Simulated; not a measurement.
# TiCl2, r2SCAN +U with spin-orbit coupling: a self-consistent calculation at fixed positions

Program: an electronic-structure code (development build), plane waves with its own PAW datasets. The cell matches entry 9009121 of the Crystallography Open Database, at 0.992 times its volume per atom.

## Input

Lengths are in Å, energies in eV and positions fractional. Keys for the starting density, mixing and convergence are left out.

```yaml
crystal:
  lattice:
    - [3.551261, 0.0, 0.0]
    - [-1.775631, 3.075486, 0.0]
    - [0.0, 0.0, 5.858933]
  atoms:
    - { symbol: Ti, position: [0.0, 0.0, 0.0], spin: 1, spin_axis: [-0.68199, -0.18978, 0.70631] }
    - { symbol: Cl, position: [0.33333, 0.66667, 0.25] }
    - { symbol: Cl, position: [0.66667, 0.33333, 0.75] }
kpoints:
  mp_grid: { grid: [6, 6, 3], shift: [0.0, 0.0, 0.5] }
magnetization:
  noncollinear: true
  spin_orbit: true
scf:
  occupations: { method: fermi_dirac }
hamiltonian:
  pseudopotentials: { kind: paw_fr }
  xc: r2scan
  hubbard:
    projectors: all-electron-ortho-atomic
    sites: [{ species: Ti, l: d, u: 6.36, j: 0.88 }]
basis:
  ecutwfc: 500
```

## Result

- Free energy: -4673.7022 eV per cell, -1557.9007 eV per atom (its zero depends on the PAW datasets)
- Energy extrapolated to zero smearing: -4673.7022 eV per cell
- Valence electrons: 26
- k-points at the start of the run: 56
- Spin: spinor wavefunctions
- Total spin moment of the cell: about (-1.4, -0.4, 1.4) μB

Electrons near each atom are the smooth valence density's integral over a sphere (radii in Å: Ti 1.40, Cl 1.28). The spheres may overlap, only waves up to 11 Å⁻¹ are summed, and the values aren't ionic charges. The spin moments are the program's own, under a smooth weight round each atom that overlaps its neighbours', so an atom can show some of a neighbour's spin and they needn't add up to the total.

| Atom | Electrons | Spin moment (x, y, z), μB |
|---|---|---|
| Ti 1 | 10.78 | -1.03, -0.29, 1.07 |
| Cl 2 | 6.35 | -0.04, -0.01, 0.04 |
| Cl 3 | 6.35 | -0.04, -0.01, 0.04 |

Eigenvalues of the Hubbard occupation matrices (spin and orbital together):

- Ti 1 3d: 0.03 0.03 0.03 0.04 0.11 0.11 0.12 0.12 0.99 0.99

Long-wave Fourier components of the smooth valence density, as its integral over the cell times exp(-iG·r), in electrons:

| h k l | d, Å | Re | Im |
|---|---|---|---|
| 0 0 1 | 5.859 | 10.1 | 0.00 |
| 0 1 0 | 3.075 | 3.75 | 0.00 |
| 1 -1 0 | 3.075 | 3.74 | 0.00 |
| 1 0 0 | 3.075 | 3.75 | 0.00 |
| 0 0 2 | 2.929 | 0.40 | 0.00 |
| 0 1 1 | 2.723 | 12.0 | 0.00 |
| 0 1 -1 | 2.723 | 1.49 | 0.00 |
| 1 -1 1 | 2.723 | 12.0 | 0.00 |
| 1 -1 -1 | 2.723 | 1.49 | 0.00 |
| 1 0 1 | 2.723 | 1.49 | 0.00 |
| 1 0 -1 | 2.723 | 12.0 | 0.00 |
| 0 1 2 | 2.121 | 7.17 | 0.00 |
| 0 1 -2 | 2.121 | 6.98 | 0.00 |
| 1 -1 2 | 2.121 | 7.17 | 0.00 |

This state isn't known to be the ground state.
